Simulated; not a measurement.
# Mo24Pt8, r2SCAN: a self-consistent calculation at fixed positions

Program: an electronic-structure code (development build), plane waves with its own PAW datasets. The cell is a slab in vacuum. It was generated, and needn't be a real material.

## Input

Lengths are in Å, energies in eV and positions fractional. Keys for the starting density, mixing and convergence are left out.

```yaml
crystal:
  lattice:
    - [5.090506, 0.0, 0.0]
    - [-0.151504, 5.021396, 0.0]
    - [0.0, 0.0, 27.008392]
  atoms:
    - { symbol: Mo, position: [0.220496, 0.007147, 0.0655] }
    - { symbol: Mo, position: [0.189509, 0.04763, 0.250064] }
    - { symbol: Mo, position: [0.148547, 0.046862, 0.432265] }
    - { symbol: Mo, position: [0.146824, 0.115497, 0.610633] }
    - { symbol: Mo, position: [0.453284, 0.76054, 0.160252] }
    - { symbol: Mo, position: [0.452965, 0.802549, 0.346754] }
    - { symbol: Mo, position: [0.390709, 0.829113, 0.523266] }
    - { symbol: Mo, position: [0.33784, 0.862229, 0.702453] }
    - { symbol: Mo, position: [0.729416, 0.012757, 0.072426] }
    - { symbol: Mo, position: [0.711678, 0.055375, 0.252489] }
    - { symbol: Mo, position: [0.657685, 0.055919, 0.432721] }
    - { symbol: Mo, position: [0.608619, 0.078563, 0.616604] }
    - { symbol: Mo, position: [0.467135, 0.265606, 0.160464] }
    - { symbol: Mo, position: [0.412367, 0.30191, 0.339881] }
    - { symbol: Mo, position: [0.37459, 0.361987, 0.525468] }
    - { symbol: Mo, position: [0.349667, 0.33046, 0.70834] }
    - { symbol: Mo, position: [0.960639, 0.509227, 0.115553] }
    - { symbol: Mo, position: [0.936436, 0.543815, 0.294397] }
    - { symbol: Mo, position: [0.888414, 0.577948, 0.478375] }
    - { symbol: Mo, position: [0.860568, 0.59406, 0.663976] }
    - { symbol: Mo, position: [0.984837, 0.505577, 0.023066] }
    - { symbol: Mo, position: [0.966075, 0.518377, 0.207465] }
    - { symbol: Mo, position: [0.918913, 0.524817, 0.386303] }
    - { symbol: Mo, position: [0.878371, 0.566228, 0.572266] }
    - { symbol: Pt, position: [0.956572, 0.0215, 0.159147] }
    - { symbol: Pt, position: [0.941313, 0.059559, 0.343867] }
    - { symbol: Pt, position: [0.889593, 0.066885, 0.524854] }
    - { symbol: Pt, position: [0.839642, 0.081978, 0.707146] }
    - { symbol: Pt, position: [0.49158, 0.52927, 0.071925] }
    - { symbol: Pt, position: [0.463217, 0.549818, 0.254604] }
    - { symbol: Pt, position: [0.394202, 0.56744, 0.432633] }
    - { symbol: Pt, position: [0.379942, 0.615836, 0.613703] }
kpoints:
  mp_grid: { grid: [4, 4, 1], shift: [0.5, 0.5, 0.0] }
magnetization:
  spin_polarized: false
scf:
  occupations: { method: fermi_dirac, width: 0.0169 }
  lower_state_search: "off"
hamiltonian:
  pseudopotentials: { kind: paw }
  xc: r2scan
basis:
  ecutwfc: 500
```

## Result

- Free energy: -219507.9976 eV per cell, -6859.6249 eV per atom (its zero depends on the PAW datasets)
- Energy extrapolated to zero smearing: -219507.9817 eV per cell
- Valence electrons: 480
- k-points at the start of the run: 8
- Spin: not polarised

Electrons near each atom are the smooth valence density's integral over a sphere (radii in Å: Mo 1.40, Pt 1.40). The spheres may overlap, only waves up to 11 Å⁻¹ are summed, and the values aren't ionic charges.

| Atom | Electrons |
|---|---|
| Mo 1 | 12.59 |
| Mo 2 | 12.79 |
| Mo 3 | 12.81 |
| Mo 4 | 12.85 |
| Mo 5 | 12.77 |
| Mo 6 | 12.81 |
| Mo 7 | 12.88 |
| Mo 8 | 12.77 |
| Mo 9 | 12.72 |
| Mo 10 | 12.80 |
| Mo 11 | 12.79 |
| Mo 12 | 12.86 |
| Mo 13 | 12.78 |
| Mo 14 | 12.84 |
| Mo 15 | 12.86 |
| Mo 16 | 12.65 |
| Mo 17 | 12.82 |
| Mo 18 | 12.94 |
| Mo 19 | 12.77 |
| Mo 20 | 12.54 |
| Mo 21 | 12.41 |
| Mo 22 | 12.91 |
| Mo 23 | 12.85 |
| Mo 24 | 12.80 |
| Pt 25 | 17.31 |
| Pt 26 | 17.36 |
| Pt 27 | 17.27 |
| Pt 28 | 17.04 |
| Pt 29 | 17.17 |
| Pt 30 | 17.31 |
| Pt 31 | 17.32 |
| Pt 32 | 17.36 |

Long-wave Fourier components of the smooth valence density, as its integral over the cell times exp(-iG·r), in electrons:

| h k l | d, Å | Re | Im |
|---|---|---|---|
| 0 0 1 | 27.008 | -114 | -110 |
| 0 0 2 | 13.504 | -3.60 | -102 |
| 0 0 3 | 9.003 | 25.8 | -28.3 |
| 0 0 4 | 6.752 | -15.9 | -0.34 |
| 0 0 5 | 5.402 | -29.5 | -20.7 |
| 1 0 0 | 5.088 | 2.25 | -1.54 |
| 0 1 0 | 5.021 | -0.23 | -2.65 |
| 1 0 1 | 5.000 | 10.8 | -0.39 |
| 1 0 -1 | 5.000 | 0.23 | 9.94 |
| 0 1 1 | 4.937 | -6.48 | 9.12 |
| 0 1 -1 | 4.937 | -9.29 | -11.1 |
| 1 0 2 | 4.761 | 4.70 | 3.87 |
| 1 0 -2 | 4.761 | 4.75 | -5.08 |
| 0 1 2 | 4.707 | -12.0 | 9.12 |

This state isn't known to be the ground state.
